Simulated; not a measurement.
# Pt2In4Yb2, r2SCAN: a self-consistent calculation at fixed positions

Program: an electronic-structure code (development build), plane waves with its own PAW datasets. The cell is a known structure type with other elements put in, then strained and with its atoms displaced. It was generated, and needn't be a real material.

## Input

Lengths are in Å, energies in eV and positions fractional. Keys for the starting density, mixing and convergence are left out.

```yaml
crystal:
  lattice:
    - [4.409008, -0.026664, -0.009504]
    - [2.235982, -5.281485, -0.141984]
    - [0.015744, -0.192563, -7.304326]
  atoms:
    - { symbol: Pt, position: [0.804522, 0.422946, 0.75569], spin: 0.0 }
    - { symbol: Pt, position: [0.211105, 0.572212, 0.235227], spin: 0.0 }
    - { symbol: In, position: [0.35769, 0.274848, 0.946232], spin: 0.0 }
    - { symbol: In, position: [0.641668, 0.73017, 0.450827], spin: 0.0 }
    - { symbol: In, position: [0.628982, 0.729257, 0.049075], spin: 0.0 }
    - { symbol: In, position: [0.364116, 0.27073, 0.557919], spin: 0.0 }
    - { symbol: Yb, position: [0.045346, 0.850782, 0.753538], spin: 1.0 }
    - { symbol: Yb, position: [0.910468, 0.143736, 0.242634], spin: 1.0 }
kpoints:
  mp_grid: { grid: [5, 4, 3], shift: [0.5, 0.5, 0.0] }
magnetization:
  spin_polarized: true
scf:
  occupations: { method: fermi_dirac }
hamiltonian:
  pseudopotentials: { kind: paw }
  xc: r2scan
basis:
  ecutwfc: 500
```

## Result

- Free energy: -75138.9084 eV per cell, -9392.3635 eV per atom (its zero depends on the PAW datasets)
- Energy extrapolated to zero smearing: -75138.7589 eV per cell
- Valence electrons: 136
- k-points at the start of the run: 30
- Spin: collinear
- Total spin moment of the cell: about 0.2 μB

Electrons near each atom are the smooth valence density's integral over a sphere (radii in Å: Pt 1.40, In 1.40, Yb 1.40). The spheres may overlap, only waves up to 11 Å⁻¹ are summed, and the values aren't ionic charges. The spin moments are the program's own, from other spheres that don't overlap.

| Atom | Electrons | Spin moment, μB |
|---|---|---|
| Pt 1 | 17.18 | 0.00 |
| Pt 2 | 17.14 | 0.00 |
| In 3 | 11.73 | 0.00 |
| In 4 | 11.61 | 0.00 |
| In 5 | 11.69 | 0.00 |
| In 6 | 11.63 | 0.00 |
| Yb 7 | 22.04 | 0.07 |
| Yb 8 | 22.02 | 0.08 |

Long-wave Fourier components of the smooth valence density, as its integral over the cell times exp(-iG·r), in electrons:

| h k l | d, Å | Re | Im |
|---|---|---|---|
| 0 0 1 | 7.297 | 3.75 | 1.01 |
| 0 1 0 | 5.262 | -7.81 | 0.07 |
| 0 1 1 | 4.378 | -6.89 | -0.66 |
| 0 1 -1 | 4.166 | 4.80 | 0.49 |
| 1 1 0 | 4.084 | 12.7 | 5.00 |
| 1 0 0 | 4.049 | 17.7 | 4.14 |
| 0 0 2 | 3.648 | -33.7 | -2.67 |
| 1 1 1 | 3.600 | 1.25 | -3.85 |
| 1 0 -1 | 3.566 | 2.09 | -4.01 |
| 1 1 -1 | 3.528 | 2.42 | 4.14 |
| 1 0 1 | 3.516 | 0.43 | 1.83 |
| 0 1 2 | 3.075 | -4.53 | 1.38 |
| 0 1 -2 | 2.927 | -2.96 | 0.22 |
| 1 2 0 | 2.761 | 15.9 | 0.98 |

This state isn't known to be the ground state.
